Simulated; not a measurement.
# Ag2S8Fe2SrSnBe2, PBE: a self-consistent calculation at fixed positions

Program: an electronic-structure code (development build), plane waves with its own PAW datasets. The cell is a stack of two films. It was generated, and needn't be a real material.

## Input

Lengths are in Å, energies in eV and positions fractional. Keys for the starting density, mixing and convergence are left out.

```yaml
crystal:
  lattice:
    - [6.310464, 0.08468, 0.018348]
    - [2.454709, -5.401203, -0.024405]
    - [0.031435, 0.064682, 11.288723]
  atoms:
    - { symbol: Ag, position: [0.655075, 0.652434, 0.106069] }
    - { symbol: Ag, position: [0.518455, 0.783255, 0.424831] }
    - { symbol: S, position: [0.551804, 0.042084, 0.259129] }
    - { symbol: S, position: [0.174042, 0.721044, 0.366598] }
    - { symbol: S, position: [0.367165, 0.577546, 0.007488] }
    - { symbol: S, position: [0.991444, 0.268845, 0.15181] }
    - { symbol: Fe, position: [0.873217, 0.091654, 0.322805], spin: 4.0 }
    - { symbol: Fe, position: [0.309942, 0.355118, 0.216349], spin: -4.0 }
    - { symbol: Sr, position: [0.540239, 0.212352, 0.672836] }
    - { symbol: Sn, position: [0.849856, 0.527091, 0.921258] }
    - { symbol: Be, position: [0.837872, 0.550224, 0.544974] }
    - { symbol: Be, position: [0.173666, 0.899093, 0.837113] }
    - { symbol: S, position: [0.602385, 0.717017, 0.724775] }
    - { symbol: S, position: [0.055937, 0.176419, 0.597711] }
    - { symbol: S, position: [0.178438, 0.517497, 0.903711] }
    - { symbol: S, position: [0.796548, 0.167373, 0.928621] }
kpoints:
  mp_grid: { grid: [3, 4, 2], shift: [0.5, 0.0, 0.5] }
magnetization:
  spin_polarized: true
scf:
  occupations: { method: fermi_dirac, width: 0.0935 }
hamiltonian:
  pseudopotentials: { kind: paw }
  xc: pbe
basis:
  ecutwfc: 420
```

## Result

- Free energy: -41109.0295 eV per cell, -2569.3143 eV per atom (its zero depends on the PAW datasets)
- Energy extrapolated to zero smearing: -41108.9290 eV per cell
- Valence electrons: 146
- k-points at the start of the run: 12
- Spin: collinear
- Total spin moment of the cell: about 0.2 μB

Electrons near each atom are the smooth valence density's integral over a sphere (radii in Å: Ag 1.40, S 1.32, Fe 1.40, Sr 1.40, Sn 1.40, Be 1.31). The spheres may overlap, only waves up to 11 Å⁻¹ are summed, and the values aren't ionic charges. The spin moments are the program's own, from other spheres that don't overlap.

| Atom | Electrons | Spin moment, μB |
|---|---|---|
| Ag 1 | 18.27 | -0.01 |
| Ag 2 | 18.06 | 0.01 |
| S 3 | 5.72 | -0.02 |
| S 4 | 5.27 | 0.05 |
| S 5 | 5.90 | -0.02 |
| S 6 | 5.29 | -0.01 |
| Fe 7 | 15.19 | 3.10 |
| Fe 8 | 15.64 | -2.64 |
| Sr 9 | 7.94 | 0.00 |
| Sn 10 | 12.85 | 0.00 |
| Be 11 | 1.53 | 0.02 |
| Be 12 | 1.18 | 0.00 |
| S 13 | 5.22 | 0.00 |
| S 14 | 5.18 | 0.01 |
| S 15 | 6.20 | 0.00 |
| S 16 | 5.33 | 0.00 |

Long-wave Fourier components of the smooth valence density, as its integral over the cell times exp(-iG·r), in electrons:

| h k l | d, Å | Re | Im |
|---|---|---|---|
| 0 0 1 | 11.288 | 10.1 | -32.6 |
| 1 0 0 | 5.780 | -17.0 | 19.7 |
| 0 0 2 | 5.644 | -5.65 | 9.16 |
| 0 1 0 | 5.433 | -14.7 | 4.45 |
| 1 0 1 | 5.165 | 5.90 | 15.0 |
| 1 0 -1 | 5.124 | 11.7 | 1.88 |
| 1 1 0 | 5.114 | -6.91 | -18.8 |
| 0 1 -1 | 4.918 | -33.2 | 3.65 |
| 0 1 1 | 4.874 | -32.2 | -7.21 |
| 1 1 -1 | 4.662 | -9.40 | 0.84 |
| 1 1 1 | 4.655 | -7.35 | -2.69 |
| 1 0 2 | 4.058 | -3.28 | 21.6 |
| 1 0 -2 | 4.018 | 3.20 | -4.34 |
| 0 1 -2 | 3.937 | -0.14 | 15.1 |

This state isn't known to be the ground state.
